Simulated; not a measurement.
# Ca2Sb2Cu2, HSE06: a self-consistent calculation at fixed positions

Program: an electronic-structure code (development build), plane waves with its own PAW datasets. The cell is strained, with displaced atoms. It was generated, and needn't be a real material.

## Input

Lengths are in Å, energies in eV and positions fractional. Keys for the starting density, mixing and convergence are left out.

```yaml
crystal:
  lattice:
    - [4.474532, -0.049046, 0.074913]
    - [-2.279741, 3.936342, 0.001899]
    - [0.137102, 0.083168, 8.362798]
  atoms:
    - { symbol: Ca, position: [0.037081, 0.991943, 0.981868] }
    - { symbol: Ca, position: [0.000738, 0.019977, 0.522396] }
    - { symbol: Sb, position: [0.318017, 0.774094, 0.757226] }
    - { symbol: Sb, position: [0.652927, 0.36755, 0.277739] }
    - { symbol: Cu, position: [0.349075, 0.66453, 0.273994], spin: 1.0 }
    - { symbol: Cu, position: [0.692925, 0.361293, 0.755061], spin: 1.0 }
kpoints:
  mp_grid: { grid: [3, 3, 1], shift: [0, 0, 0] }
magnetization:
  spin_polarized: true
scf:
  occupations: { method: fermi_dirac }
hamiltonian:
  pseudopotentials: { kind: paw }
  xc: hse06
basis:
  ecutwfc: 420
```

## Result

The hybrid ran on the mesh above. Its free energy and density were then corrected to a 5×5×2 mesh, by adding the change that a PBE run showed between the two meshes.

- Free energy: -29864.3482 eV per cell, -4977.3914 eV per atom (its zero depends on the PAW datasets)
- Valence electrons: 88
- k-points at the start of the run: 5
- Spin: collinear, with every site's spin moment under 0.01 μB

Electrons near each atom are the smooth valence density's integral over a sphere (radii in Å: Ca 1.40, Sb 1.40, Cu 1.40). The spheres may overlap, only waves up to 11 Å⁻¹ are summed, and the values aren't ionic charges.

| Atom | Electrons |
|---|---|
| Ca 1 | 8.41 |
| Ca 2 | 8.39 |
| Sb 3 | 13.47 |
| Sb 4 | 13.28 |
| Cu 5 | 18.57 |
| Cu 6 | 18.70 |

Long-wave Fourier components of the smooth valence density, as the integral over the cell of the density times exp(-iG·r), in electrons:

| h k l | d, Å | Re | Im |
|---|---|---|---|
| 0 0 1 | 8.358 | -3.94 | 2.59 |
| 0 0 2 | 4.179 | -40.3 | 10.4 |
| 1 -1 0 | 3.920 | -14.1 | -8.01 |
| 0 1 0 | 3.910 | -10.9 | 3.79 |
| 1 0 0 | 3.845 | -12.5 | -0.60 |
| 1 -1 1 | 3.575 | 15.8 | -10.8 |
| 0 1 1 | 3.570 | 10.0 | 8.28 |
| 1 0 1 | 3.546 | -7.70 | 5.71 |
| 1 -1 -1 | 3.523 | -15.0 | 4.21 |
| 0 1 -1 | 3.514 | -5.70 | -7.23 |
| 1 0 -1 | 3.443 | 11.5 | -7.40 |
| 1 -1 2 | 2.887 | 32.7 | 0.73 |
| 1 0 2 | 2.886 | 32.7 | -7.42 |
| 0 1 2 | 2.885 | 28.9 | -8.60 |

This state isn't known to be the ground state.
